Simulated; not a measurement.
# Pa4, r2SCAN: a self-consistent calculation at fixed positions

Program: an electronic-structure code (development build), plane waves with its own PAW datasets. The cell is strained, with displaced atoms. It was generated, and needn't be a real material.

## Input

Lengths are in Å, energies in eV and positions fractional. Keys for the starting density, mixing and convergence are left out.

```yaml
crystal:
  lattice:
    - [-1.941948, 5.841638, 1.601748]
    - [1.942588, 1.950594, 4.793724]
    - [1.931759, 1.940427, -1.589424]
  atoms:
    - { symbol: Pa, position: [0.999242, 0.002678, 0.996384] }
    - { symbol: Pa, position: [0.510626, 0.499472, 0.998946] }
    - { symbol: Pa, position: [0.501159, 0.986367, 0.515981] }
    - { symbol: Pa, position: [0.021184, 0.495114, 0.490612] }
kpoints:
  mp_grid: { grid: [4, 4, 6], shift: [0.0, 0.5, 0.5] }
magnetization:
  spin_polarized: false
scf:
  occupations: { method: fermi_dirac, width: 0.043 }
  lower_state_search: "off"
hamiltonian:
  pseudopotentials: { kind: paw }
  xc: r2scan
basis:
  ecutwfc: 500
```

## Result

- Free energy: -54630.2514 eV per cell, -13657.5628 eV per atom (its zero depends on the PAW datasets)
- Energy extrapolated to zero smearing: -54630.2273 eV per cell
- Valence electrons: 52
- k-points at the start of the run: 48
- Spin: not polarised

Electrons near each atom are the smooth valence density's integral over a sphere (radii in Å: Pa 1.40). The spheres may overlap, only waves up to 11 Å⁻¹ are summed, and the values aren't ionic charges.

| Atom | Electrons |
|---|---|
| Pa 1 | 10.05 |
| Pa 2 | 10.06 |
| Pa 3 | 10.06 |
| Pa 4 | 10.05 |

Long-wave Fourier components of the smooth valence density, as its integral over the cell times exp(-iG·r), in electrons:

| h k l | d, Å | Re | Im |
|---|---|---|---|
| 1 0 0 | 5.498 | -0.07 | -0.51 |
| 1 1 0 | 4.943 | 0.06 | -0.46 |
| 0 1 0 | 4.935 | -0.03 | 0.30 |
| 2 1 0 | 3.058 | 0.16 | 2.07 |
| 1 -1 0 | 3.052 | 0.07 | 1.00 |
| 1 0 1 | 3.045 | -0.01 | 0.26 |
| 0 0 1 | 3.039 | 0.04 | 0.34 |
| 1 2 0 | 2.764 | 0.05 | -0.80 |
| 0 1 -1 | 2.753 | 0.07 | -0.97 |
| 2 0 0 | 2.749 | 15.3 | -1.55 |
| 1 1 1 | 2.742 | 15.5 | -0.43 |
| 2 2 0 | 2.471 | 11.8 | -0.59 |
| 0 2 0 | 2.467 | 11.8 | 0.61 |
| 1 -1 1 | 2.464 | 11.8 | -0.94 |

This state isn't known to be the ground state.
